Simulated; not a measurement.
# Ge4Fe6Li, PBE: a self-consistent calculation at fixed positions

Program: an electronic-structure code (development build), plane waves with its own PAW datasets. The cell is disordered. It was generated, and needn't be a real material.

## Input

Lengths are in Å, energies in eV and positions fractional. Keys for the starting density, mixing and convergence are left out.

```yaml
crystal:
  lattice:
    - [4.960439, -0.348155, -0.7507]
    - [0.227981, 4.858403, 0.106136]
    - [-0.281939, 0.191229, 6.101788]
  atoms:
    - { symbol: Ge, position: [0.411933, 0.533233, 0.897733] }
    - { symbol: Ge, position: [0.963249, 0.54948, 0.726285] }
    - { symbol: Ge, position: [0.201, 0.975289, 0.739742] }
    - { symbol: Ge, position: [0.378651, 0.714376, 0.501565] }
    - { symbol: Fe, position: [0.246311, 0.888262, 0.12786] }
    - { symbol: Fe, position: [0.107818, 0.308853, 0.441215] }
    - { symbol: Li, position: [0.862998, 0.484363, 0.08504] }
    - { symbol: Fe, position: [0.804949, 0.908836, 0.460329] }
    - { symbol: Fe, position: [0.755399, 0.971742, 0.054815] }
    - { symbol: Fe, position: [0.517166, 0.289091, 0.279427] }
    - { symbol: Fe, position: [0.60655, 0.214603, 0.691304] }
kpoints:
  mp_grid: { grid: [4, 4, 3], shift: [0.5, 0.0, 0.5] }
magnetization:
  spin_polarized: false
scf:
  occupations: { method: fermi_dirac }
  lower_state_search: "off"
hamiltonian:
  pseudopotentials: { kind: paw }
  xc: pbe
basis:
  ecutwfc: 420
```

## Result

- Free energy: -44259.6125 eV per cell, -4023.6011 eV per atom (its zero depends on the PAW datasets)
- Energy extrapolated to zero smearing: -44259.2875 eV per cell
- Valence electrons: 155
- k-points at the start of the run: 24
- Spin: not polarised

Electrons near each atom are the smooth valence density's integral over a sphere (radii in Å: Ge 1.40, Fe 1.40, Li 1.40). The spheres may overlap, only waves up to 11 Å⁻¹ are summed, and the values aren't ionic charges.

| Atom | Electrons |
|---|---|
| Ge 1 | 13.42 |
| Ge 2 | 13.50 |
| Ge 3 | 13.68 |
| Ge 4 | 13.45 |
| Fe 5 | 15.80 |
| Fe 6 | 15.88 |
| Li 7 | 3.36 |
| Fe 8 | 16.00 |
| Fe 9 | 15.61 |
| Fe 10 | 15.74 |
| Fe 11 | 15.99 |

Long-wave Fourier components of the smooth valence density, as its integral over the cell times exp(-iG·r), in electrons:

| h k l | d, Å | Re | Im |
|---|---|---|---|
| 0 0 1 | 5.985 | -14.8 | 6.15 |
| 1 0 0 | 4.930 | -10.4 | -6.70 |
| 0 1 0 | 4.858 | 14.5 | -1.87 |
| 1 0 -1 | 4.234 | -8.73 | -5.25 |
| 0 1 1 | 3.861 | 2.07 | -1.93 |
| 0 1 -1 | 3.689 | 7.86 | 20.7 |
| 1 -1 0 | 3.489 | -6.19 | 0.75 |
| 1 0 1 | 3.485 | -5.63 | 5.72 |
| 1 1 0 | 3.432 | 14.0 | 19.0 |
| 1 -1 -1 | 3.269 | -10.2 | 0.17 |
| 1 1 -1 | 3.120 | 8.23 | -0.41 |
| 0 0 2 | 2.993 | 2.33 | -5.86 |
| 1 1 1 | 2.853 | 16.4 | 1.38 |
| 1 0 -2 | 2.814 | 1.55 | 8.94 |

This state isn't known to be the ground state.
